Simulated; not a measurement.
# InSiS3, r2SCAN: a self-consistent calculation at fixed positions

Program: an electronic-structure code (development build), plane waves with its own PAW datasets. The cell is a known structure type with other elements put in, then strained and with its atoms displaced. It was generated, and needn't be a real material.

## Input

Lengths are in Å, energies in eV and positions fractional. Keys for the starting density, mixing and convergence are left out.

```yaml
crystal:
  lattice:
    - [3.230917, 5.7128, -0.029421]
    - [-3.225757, 5.709821, -0.000509]
    - [-0.029155, -0.017425, 6.676446]
  atoms:
    - { symbol: In, position: [0.314512, 0.332635, 0.489046] }
    - { symbol: Si, position: [0.998309, 0.99465, 0.344206] }
    - { symbol: S, position: [0.998496, 0.66121, 0.232866] }
    - { symbol: S, position: [0.351792, 0.002943, 0.222201] }
    - { symbol: S, position: [0.671331, 0.343153, 0.230635] }
kpoints:
  mp_grid: { grid: [3, 3, 3], shift: [0.0, 0.0, 0.5] }
magnetization:
  spin_polarized: false
scf:
  occupations: { method: fermi_dirac }
  lower_state_search: "off"
hamiltonian:
  pseudopotentials: { kind: paw }
  xc: r2scan
basis:
  ecutwfc: 500
```

## Result

- Free energy: -8966.6034 eV per cell, -1793.3207 eV per atom (its zero depends on the PAW datasets)
- Energy extrapolated to zero smearing: -8966.5161 eV per cell
- Valence electrons: 35
- k-points at the start of the run: 14
- Spin: not polarised

Electrons near each atom are the smooth valence density's integral over a sphere (radii in Å: In 1.40, Si 1.40, S 1.32). The spheres may overlap, only waves up to 11 Å⁻¹ are summed, and the values aren't ionic charges.

| Atom | Electrons |
|---|---|
| In 1 | 11.22 |
| Si 2 | 2.97 |
| S 3 | 5.12 |
| S 4 | 5.03 |
| S 5 | 5.08 |

Long-wave Fourier components of the smooth valence density, as its integral over the cell times exp(-iG·r), in electrons:

| h k l | d, Å | Re | Im |
|---|---|---|---|
| 0 0 1 | 6.676 | -10.7 | -18.6 |
| 1 1 0 | 5.711 | -4.65 | 8.46 |
| 1 0 0 | 5.623 | -2.07 | -9.33 |
| 0 1 0 | 5.619 | -3.18 | -9.20 |
| 1 1 -1 | 4.351 | 4.15 | -7.24 |
| 1 1 1 | 4.329 | 5.05 | -8.53 |
| 1 0 -1 | 4.323 | 2.77 | 9.71 |
| 0 1 1 | 4.310 | 3.44 | 7.18 |
| 0 1 -1 | 4.288 | 4.46 | 9.06 |
| 1 0 1 | 4.279 | 2.39 | 7.41 |
| 0 0 2 | 3.338 | -1.25 | 0.12 |
| 2 1 0 | 3.281 | 5.49 | 10.1 |
| 1 2 0 | 3.278 | 4.18 | -6.25 |
| 1 -1 0 | 3.228 | 4.50 | -6.49 |

This state isn't known to be the ground state.
